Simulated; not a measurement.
# KLaO2, r2SCAN with spin-orbit coupling: a self-consistent calculation at fixed positions

Program: an electronic-structure code (development build), plane waves with its own PAW datasets. The cell matches entry 1534369 of the Crystallography Open Database, at 1.031 times its volume per atom.

## Input

Lengths are in Å, energies in eV and positions fractional. Keys for the starting density, mixing and convergence are left out.

```yaml
crystal:
  lattice:
    - [3.737393, 0.0, 0.0]
    - [-1.868697, 3.236684, 0.0]
    - [-1.868697, 1.078895, 6.2997]
  atoms:
    - { symbol: K, position: [0.0, 0.0, 0.0] }
    - { symbol: La, position: [0.5, 0.5, 0.5] }
    - { symbol: O, position: [0.24, 0.76, 0.72] }
    - { symbol: O, position: [0.76, 0.24, 0.28] }
kpoints:
  mp_grid: { grid: [6, 6, 3], shift: [0.5, 0.5, 0.5] }
magnetization:
  noncollinear: true
  spin_orbit: true
scf:
  occupations: { method: fermi_dirac }
hamiltonian:
  pseudopotentials: { kind: paw_fr }
  xc: r2scan
basis:
  ecutwfc: 500
```

## Result

- Free energy: -8935.6766 eV per cell, -2233.9191 eV per atom (its zero depends on the PAW datasets)
- Energy extrapolated to zero smearing: -8935.6766 eV per cell
- Valence electrons: 32
- k-points at the start of the run: 33
- Spin: spinor wavefunctions, with every site's spin moment under 0.01 μB

Electrons near each atom are the smooth valence density's integral over a sphere (radii in Å: K 1.40, La 1.40, O 0.95). The spheres may overlap, only waves up to 11 Å⁻¹ are summed, and the values aren't ionic charges.

| Atom | Electrons |
|---|---|
| K 1 | 7.89 |
| La 2 | 8.15 |
| O 3 | 5.62 |
| O 4 | 5.62 |

Long-wave Fourier components of the smooth valence density, as its integral over the cell times exp(-iG·r), in electrons:

| h k l | d, Å | Re | Im |
|---|---|---|---|
| 0 0 1 | 6.300 | -2.89 | 0.00 |
| 1 0 0 | 3.190 | 1.54 | 0.00 |
| 1 -1 -1 | 3.190 | 1.54 | 0.00 |
| 0 1 0 | 3.190 | 1.54 | 0.00 |
| 0 0 2 | 3.150 | 0.83 | 0.00 |
| 0 1 1 | 3.062 | 0.04 | 0.00 |
| 1 0 -1 | 3.062 | 0.04 | 0.00 |
| 1 -1 0 | 3.062 | 0.04 | 0.00 |
| 1 0 1 | 2.670 | 16.0 | 0.00 |
| 1 -1 -2 | 2.670 | 16.0 | 0.00 |
| 0 1 -1 | 2.670 | 16.0 | 0.00 |
| 1 0 -2 | 2.458 | 3.78 | 0.00 |
| 1 -1 1 | 2.458 | 3.78 | 0.00 |
| 0 1 2 | 2.458 | 3.78 | 0.00 |

This state isn't known to be the ground state.
